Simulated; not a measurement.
# Os4Lu2Si4, PBE: a self-consistent calculation at fixed positions

Program: an electronic-structure code (development build), plane waves with its own PAW datasets. The cell is strained, with displaced atoms. It was generated, and needn't be a real material.

## Input

Lengths are in Å, energies in eV and positions fractional. Keys for the starting density, mixing and convergence are left out.

```yaml
crystal:
  lattice:
    - [-2.153774, 6.221812, 4.744468]
    - [4.100409, -0.005536, -0.081991]
    - [2.142702, 2.048253, -4.716075]
  atoms:
    - { symbol: Os, position: [0.35712, 0.284879, 0.887936] }
    - { symbol: Os, position: [0.876185, 0.243499, 0.379836] }
    - { symbol: Os, position: [0.135404, 0.720073, 0.643227] }
    - { symbol: Os, position: [0.645059, 0.655148, 0.156459] }
    - { symbol: Lu, position: [0.962593, 0.965125, 0.027098] }
    - { symbol: Lu, position: [0.497209, 0.905536, 0.499545] }
    - { symbol: Si, position: [0.155761, 0.3057, 0.455852] }
    - { symbol: Si, position: [0.665257, 0.333994, 0.898091] }
    - { symbol: Si, position: [0.285535, 0.590929, 0.112186] }
    - { symbol: Si, position: [0.781993, 0.631942, 0.578809] }
kpoints:
  mp_grid: { grid: [3, 5, 4], shift: [0.0, 0.5, 0.0] }
magnetization:
  spin_polarized: true
scf:
  occupations: { method: cold, width: 0.0192 }
hamiltonian:
  pseudopotentials: { kind: paw }
  xc: pbe
basis:
  ecutwfc: 420
```

## Result

- Free energy: -77548.2365 eV per cell, -7754.8236 eV per atom (its zero depends on the PAW datasets)
- Energy extrapolated to zero smearing: -77548.2363 eV per cell
- Valence electrons: 130
- k-points at the start of the run: 31
- Spin: collinear, with every site's spin moment under 0.01 μB

Electrons near each atom are the smooth valence density's integral over a sphere (radii in Å: Os 1.40, Lu 1.40, Si 1.40). The spheres may overlap, only waves up to 11 Å⁻¹ are summed, and the values aren't ionic charges.

| Atom | Electrons |
|---|---|
| Os 1 | 15.17 |
| Os 2 | 15.37 |
| Os 3 | 15.26 |
| Os 4 | 15.27 |
| Lu 5 | 23.01 |
| Lu 6 | 23.02 |
| Si 7 | 4.91 |
| Si 8 | 4.21 |
| Si 9 | 3.96 |
| Si 10 | 4.43 |

Long-wave Fourier components of the smooth valence density, as its integral over the cell times exp(-iG·r), in electrons:

| h k l | d, Å | Re | Im |
|---|---|---|---|
| 1 0 0 | 7.584 | 1.45 | 4.52 |
| 0 0 1 | 4.964 | -1.51 | -4.43 |
| 1 0 -1 | 4.679 | -8.51 | 4.65 |
| 1 -1 -1 | 3.811 | 40.2 | -7.90 |
| 2 0 0 | 3.792 | 25.1 | 7.83 |
| 1 0 1 | 3.773 | 38.3 | 0.31 |
| 0 1 0 | 3.699 | 20.2 | 12.2 |
| 0 1 1 | 3.622 | -2.21 | -9.94 |
| 1 -1 0 | 3.580 | 7.59 | 9.23 |
| 2 0 -1 | 3.419 | -6.79 | 12.3 |
| 2 -1 -1 | 3.223 | -3.19 | 15.9 |
| 1 1 0 | 3.118 | 5.15 | -3.16 |
| 2 -1 0 | 2.914 | 3.62 | 2.03 |
| 1 1 1 | 2.907 | -1.15 | 15.1 |

This state isn't known to be the ground state.
